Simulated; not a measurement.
# N2CBr2Sr2La3Pd3Hg3, RPBE: a self-consistent calculation at fixed positions

Program: an electronic-structure code (development build), plane waves with its own PAW datasets. The cell is a stack of two films. It was generated, and needn't be a real material.

## Input

Lengths are in Å, energies in eV and positions fractional. Keys for the starting density, mixing and convergence are left out.

```yaml
crystal:
  lattice:
    - [4.009794, -0.012495, -0.076566]
    - [0.022796, -7.424546, -0.060141]
    - [-0.224339, 0.096585, 12.011618]
  atoms:
    - { symbol: "N", position: [0.243358, 0.426647, 0.048153] }
    - { symbol: "N", position: [0.725461, 0.367349, 0.263023] }
    - { symbol: C, position: [0.741539, 0.440608, 0.355703] }
    - { symbol: Br, position: [0.25915, 0.759343, 0.251401] }
    - { symbol: Br, position: [0.717245, 0.022282, 0.061083] }
    - { symbol: Sr, position: [0.220947, 0.172932, 0.214991] }
    - { symbol: Sr, position: [0.720547, 0.617531, 0.100057] }
    - { symbol: La, position: [0.140625, 0.169186, 0.491322] }
    - { symbol: La, position: [0.161863, 0.180217, 0.931199] }
    - { symbol: La, position: [0.151324, 0.544171, 0.708451] }
    - { symbol: Pd, position: [0.154943, 0.962808, 0.715693] }
    - { symbol: Hg, position: [0.638569, 0.840654, 0.838646] }
    - { symbol: Hg, position: [0.640202, 0.840442, 0.579007] }
    - { symbol: Hg, position: [0.633621, 0.210774, 0.700911] }
    - { symbol: Pd, position: [0.59547, 0.474207, 0.888184] }
    - { symbol: Pd, position: [0.630847, 0.457662, 0.533276] }
kpoints:
  mp_grid: { grid: [5, 3, 2], shift: [0.5, 0.5, 0.5] }
magnetization:
  spin_polarized: false
scf:
  occupations: { method: fermi_dirac }
  lower_state_search: "off"
hamiltonian:
  pseudopotentials: { kind: paw }
  xc: rpbe
basis:
  ecutwfc: 420
```

## Result

- Free energy: -94916.6599 eV per cell, -5932.2912 eV per atom (its zero depends on the PAW datasets)
- Energy extrapolated to zero smearing: -94916.5346 eV per cell
- Valence electrons: 195
- k-points at the start of the run: 15
- Spin: not polarised

Electrons near each atom are the smooth valence density's integral over a sphere (radii in Å: N 1.02, C 1.06, Br 1.40, Sr 1.40, La 1.40, Pd 1.40, Hg 1.40). The spheres may overlap, only waves up to 11 Å⁻¹ are summed, and the values aren't ionic charges.

| Atom | Electrons |
|---|---|
| N 1 | 4.68 |
| N 2 | 5.28 |
| C 3 | 4.31 |
| Br 4 | 6.18 |
| Br 5 | 6.34 |
| Sr 6 | 8.15 |
| Sr 7 | 8.21 |
| La 8 | 8.29 |
| La 9 | 8.47 |
| La 10 | 8.32 |
| Pd 11 | 17.53 |
| Hg 12 | 18.76 |
| Hg 13 | 18.69 |
| Hg 14 | 18.81 |
| Pd 15 | 17.36 |
| Pd 16 | 17.40 |

Long-wave Fourier components of the smooth valence density, as its integral over the cell times exp(-iG·r), in electrons:

| h k l | d, Å | Re | Im |
|---|---|---|---|
| 0 0 1 | 12.004 | -6.06 | 56.6 |
| 0 1 0 | 7.424 | 0.38 | -7.11 |
| 0 1 -1 | 6.359 | 2.71 | -14.3 |
| 0 1 1 | 6.269 | -11.4 | 18.6 |
| 0 0 2 | 6.002 | -11.1 | -16.8 |
| 0 1 -2 | 4.704 | -21.4 | 10.1 |
| 0 1 2 | 4.631 | -20.9 | -12.7 |
| 1 0 0 | 4.008 | -34.1 | 29.1 |
| 0 0 3 | 4.001 | -12.3 | 16.0 |
| 1 0 -1 | 3.845 | 17.6 | 12.1 |
| 1 0 1 | 3.759 | -12.8 | -25.1 |
| 0 2 0 | 3.712 | 10.5 | 22.9 |
| 0 2 -1 | 3.562 | 22.6 | -19.1 |
| 0 1 -3 | 3.546 | 15.9 | -1.89 |

This state isn't known to be the ground state.
